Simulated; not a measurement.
# As3Sn4, r2SCAN: a self-consistent calculation at fixed positions

Program: an electronic-structure code (development build), plane waves with its own PAW datasets. The cell matches entry 1010003 of the Crystallography Open Database, at 1.008 times its volume per atom.

## Input

Lengths are in Å, energies in eV and positions fractional. Keys for the starting density, mixing and convergence are left out.

```yaml
crystal:
  lattice:
    - [0.683428, -4.036395, 0.0]
    - [0.0, 2.07605, -3.528395]
    - [12.261363, 0.0, 0.0]
  atoms:
    - { symbol: As, position: [0.0, 0.0, 0.0] }
    - { symbol: Sn, position: [0.7142, 0.8571, 0.4287] }
    - { symbol: Sn, position: [0.2858, 0.1429, 0.5713] }
    - { symbol: Sn, position: [0.4286, 0.7143, 0.8571] }
    - { symbol: Sn, position: [0.5714, 0.2857, 0.1429] }
    - { symbol: As, position: [0.1428, 0.5714, 0.2858] }
    - { symbol: As, position: [0.8572, 0.4286, 0.7142] }
kpoints:
  mp_grid: { grid: [5, 5, 2], shift: [0.5, 0.0, 0.0] }
magnetization:
  spin_polarized: false
scf:
  occupations: { method: gaussian, width: 0.224 }
  lower_state_search: "off"
hamiltonian:
  pseudopotentials: { kind: paw }
  xc: r2scan
basis:
  ecutwfc: 500
```

## Result

- Free energy: -38748.1497 eV per cell, -5535.4500 eV per atom (its zero depends on the PAW datasets)
- Energy extrapolated to zero smearing: -38748.1044 eV per cell
- Valence electrons: 101
- k-points at the start of the run: 18
- Spin: not polarised

Electrons near each atom are the smooth valence density's integral over a sphere (radii in Å: As 1.40, Sn 1.40). The spheres may overlap, only waves up to 11 Å⁻¹ are summed, and the values aren't ionic charges.

| Atom | Electrons |
|---|---|
| As 1 | 13.99 |
| Sn 2 | 12.21 |
| Sn 3 | 12.21 |
| Sn 4 | 12.08 |
| Sn 5 | 12.08 |
| As 6 | 13.97 |
| As 7 | 13.97 |

Long-wave Fourier components of the smooth valence density, as its integral over the cell times exp(-iG·r), in electrons:

| h k l | d, Å | Re | Im |
|---|---|---|---|
| 0 0 1 | 12.031 | 0.60 | 0.00 |
| 0 0 2 | 6.016 | -1.14 | 0.00 |
| 0 0 3 | 4.011 | 4.03 | 0.00 |
| 1 0 1 | 3.528 | -1.49 | 0.00 |
| 1 -1 0 | 3.528 | -1.48 | 0.00 |
| 0 1 0 | 3.528 | -1.48 | 0.00 |
| 1 0 0 | 3.479 | 4.24 | 0.00 |
| 1 -1 1 | 3.479 | 4.25 | 0.00 |
| 0 1 1 | 3.479 | 4.25 | 0.00 |
| 1 0 2 | 3.300 | 1.07 | 0.00 |
| 1 -1 -1 | 3.300 | 1.06 | 0.00 |
| 0 1 -1 | 3.300 | 1.06 | 0.00 |
| 1 0 -1 | 3.182 | 4.37 | 0.00 |
| 1 -1 2 | 3.182 | 4.40 | 0.00 |

This state isn't known to be the ground state.
